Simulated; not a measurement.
# Mg2Ge2Ba, a composed functional: a self-consistent calculation at fixed positions

Program: an electronic-structure code (development build), plane waves with its own PAW datasets. The cell matches entry 7222655 of the Crystallography Open Database, at 1.011 times its volume per atom.

## Input

Lengths are in Å, energies in eV and positions fractional. Keys for the starting density, mixing and convergence are left out.

```yaml
crystal:
  lattice:
    - [0.0, 4.686697, 0.0]
    - [4.686697, 0.0, 0.0]
    - [2.343348, 2.343348, -5.685254]
  atoms:
    - { symbol: Mg, position: [0.75, 0.25, 0.5] }
    - { symbol: Mg, position: [0.25, 0.75, 0.5] }
    - { symbol: Ge, position: [0.386, 0.386, 0.228] }
    - { symbol: Ge, position: [0.614, 0.614, 0.772] }
    - { symbol: Ba, position: [0.0, 0.0, 0.0] }
kpoints:
  mp_grid: { grid: [3, 3, 2], shift: [0, 0, 0] }
magnetization:
  spin_polarized: false
scf:
  occupations: { method: cold, width: 0.0865 }
hamiltonian:
  pseudopotentials: { kind: paw }
  xc:
    exchange: hjs_pbesol
    correlation: pbesol
    exx: { coeff: 0.207, omega: 0.237 }
basis:
  ecutwfc: 420
```

## Result

The hybrid ran on the mesh above. Its free energy and density were then corrected to a 4×4×3 mesh, by adding the change that a PBEsol run showed between the two meshes.

- Free energy: -18246.7271 eV per cell, -3649.3454 eV per atom (its zero depends on the PAW datasets)
- Valence electrons: 58
- k-points at the start of the run: 8
- Spin: not polarised

Electrons near each atom are the smooth valence density's integral over a sphere (radii in Å: Mg 1.40, Ge 1.40, Ba 1.40). The spheres may overlap, only waves up to 11 Å⁻¹ are summed, and the values aren't ionic charges.

| Atom | Electrons |
|---|---|
| Mg 1 | 8.94 |
| Mg 2 | 8.94 |
| Ge 3 | 12.98 |
| Ge 4 | 12.98 |
| Ba 5 | 7.35 |

Long-wave Fourier components of the smooth valence density, as its integral over the cell times exp(-iG·r), in electrons:

| h k l | d, Å | Re | Im |
|---|---|---|---|
| 0 0 1 | 5.685 | -7.09 | 0.00 |
| 0 1 0 | 4.333 | -11.8 | 0.00 |
| 0 1 1 | 4.333 | -11.8 | 0.00 |
| 1 0 0 | 4.333 | -11.8 | 0.00 |
| 1 0 1 | 4.333 | -11.8 | 0.00 |
| 1 -1 0 | 3.314 | 9.60 | 0.00 |
| 1 1 1 | 3.314 | 9.60 | 0.00 |
| 0 1 2 | 2.947 | 14.0 | 0.00 |
| 0 1 -1 | 2.947 | 14.0 | 0.00 |
| 1 0 2 | 2.947 | 14.0 | 0.00 |
| 1 0 -1 | 2.947 | 14.0 | 0.00 |
| 1 1 0 | 2.863 | 19.6 | 0.00 |
| 1 -1 1 | 2.863 | 19.5 | 0.00 |
| 1 -1 -1 | 2.863 | 19.5 | 0.00 |

This state isn't known to be the ground state.
